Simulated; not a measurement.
# Si2Pt2Th, PBE: a self-consistent calculation at fixed positions

Program: an electronic-structure code (development build), plane waves with its own PAW datasets. The cell is a known structure type with other elements put in, at an estimated volume. It was generated, and needn't be a real material.

## Input

Lengths are in Å, energies in eV and positions fractional. Keys for the starting density, mixing and convergence are left out.

```yaml
crystal:
  lattice:
    - [0.0, 4.237336, 0.0]
    - [4.237336, 0.0, 0.0]
    - [2.118668, 2.118668, -5.104041]
  atoms:
    - { symbol: Si, position: [0.375, 0.375, 0.25] }
    - { symbol: Si, position: [0.625, 0.625, 0.75] }
    - { symbol: Pt, position: [0.75, 0.25, 0.5] }
    - { symbol: Pt, position: [0.25, 0.75, 0.5] }
    - { symbol: Th, position: [0.0, 0.0, 0.0] }
kpoints:
  mp_grid: { grid: [5, 5, 4], shift: [0.0, 0.0, 0.0] }
magnetization:
  spin_polarized: false
scf:
  occupations: { method: fermi_dirac, width: 0.0225 }
  lower_state_search: "off"
hamiltonian:
  pseudopotentials: { kind: paw }
  xc: pbe
basis:
  ecutwfc: 420
```

## Result

- Free energy: -39556.3443 eV per cell, -7911.2689 eV per atom (its zero depends on the PAW datasets)
- Energy extrapolated to zero smearing: -39556.3409 eV per cell
- Valence electrons: 56
- k-points at the start of the run: 33
- Spin: not polarised

Electrons near each atom are the smooth valence density's integral over a sphere (radii in Å: Si 1.40, Pt 1.40, Th 1.40). The spheres may overlap, only waves up to 11 Å⁻¹ are summed, and the values aren't ionic charges.

| Atom | Electrons |
|---|---|
| Si 1 | 3.73 |
| Si 2 | 3.73 |
| Pt 3 | 17.21 |
| Pt 4 | 17.21 |
| Th 5 | 8.49 |

Long-wave Fourier components of the smooth valence density, as its integral over the cell times exp(-iG·r), in electrons:

| h k l | d, Å | Re | Im |
|---|---|---|---|
| 0 0 1 | 5.104 | -22.1 | 0.00 |
| 0 1 0 | 3.914 | 3.19 | 0.00 |
| 0 1 1 | 3.914 | 3.19 | 0.00 |
| 1 0 0 | 3.914 | 3.19 | 0.00 |
| 1 0 1 | 3.914 | 3.19 | 0.00 |
| 1 1 1 | 2.996 | -15.9 | 0.00 |
| 1 -1 0 | 2.996 | -15.9 | 0.00 |
| 0 1 2 | 2.653 | 3.78 | 0.00 |
| 0 1 -1 | 2.653 | 3.78 | 0.00 |
| 1 0 2 | 2.653 | 3.78 | 0.00 |
| 1 0 -1 | 2.653 | 3.78 | 0.00 |
| 1 1 0 | 2.584 | 21.2 | 0.00 |
| 1 1 2 | 2.584 | 21.2 | 0.00 |
| 1 -1 1 | 2.584 | 21.2 | 0.00 |

This state isn't known to be the ground state.
